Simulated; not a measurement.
# B2Ir2Tb, r2SCAN: a self-consistent calculation at fixed positions

Program: an electronic-structure code (development build), plane waves with its own PAW datasets. The cell is a known structure type with other elements put in, at an estimated volume. It was generated, and needn't be a real material.

## Input

Lengths are in Å, energies in eV and positions fractional. Keys for the starting density, mixing and convergence are left out.

```yaml
crystal:
  lattice:
    - [0.0, 3.778779, 0.0]
    - [3.778779, 0.0, 0.0]
    - [1.88939, 1.88939, -4.648647]
  atoms:
    - { symbol: B, position: [0.372, 0.372, 0.256] }
    - { symbol: B, position: [0.628, 0.628, 0.744] }
    - { symbol: Ir, position: [0.75, 0.25, 0.5] }
    - { symbol: Ir, position: [0.25, 0.75, 0.5] }
    - { symbol: Tb, position: [0.0, 0.0, 0.0] }
kpoints:
  mp_grid: { grid: [5, 5, 4], shift: [0.0, 0.0, 0.5] }
magnetization:
  spin_polarized: false
scf:
  occupations: { method: fermi_dirac }
hamiltonian:
  pseudopotentials: { kind: paw }
  xc: r2scan
basis:
  ecutwfc: 500
```

## Result

- Free energy: -34165.3529 eV per cell, -6833.0706 eV per atom (its zero depends on the PAW datasets)
- Energy extrapolated to zero smearing: -34165.2973 eV per cell
- Valence electrons: 59
- k-points at the start of the run: 50 (the crystal's symmetry wasn't imposed)
- Spin: not polarised

Electrons near each atom are the smooth valence density's integral over a sphere (radii in Å: B 1.15, Ir 1.40, Tb 1.40). The spheres may overlap, only waves up to 11 Å⁻¹ are summed, and the values aren't ionic charges.

| Atom | Electrons |
|---|---|
| B 1 | 2.99 |
| B 2 | 2.99 |
| Ir 3 | 16.52 |
| Ir 4 | 16.52 |
| Tb 5 | 16.93 |

Long-wave Fourier components of the smooth valence density, as its integral over the cell times exp(-iG·r), in electrons:

| h k l | d, Å | Re | Im |
|---|---|---|---|
| 0 0 1 | 4.649 | -12.1 | 0.00 |
| 0 1 1 | 3.501 | 10.6 | 0.00 |
| 1 0 1 | 3.501 | 10.6 | 0.00 |
| 0 1 0 | 3.501 | 10.6 | 0.00 |
| 1 0 0 | 3.501 | 10.6 | 0.00 |
| 1 -1 0 | 2.672 | -4.86 | 0.00 |
| 1 1 1 | 2.672 | -4.85 | 0.00 |
| 0 1 2 | 2.396 | 10.7 | 0.00 |
| 1 0 2 | 2.396 | 10.7 | 0.00 |
| 0 1 -1 | 2.396 | 10.7 | 0.00 |
| 1 0 -1 | 2.396 | 10.7 | 0.00 |
| 0 0 2 | 2.324 | 21.9 | 0.00 |
| 1 1 2 | 2.317 | 23.6 | 0.00 |
| 1 -1 1 | 2.317 | 23.6 | 0.00 |

This state isn't known to be the ground state.
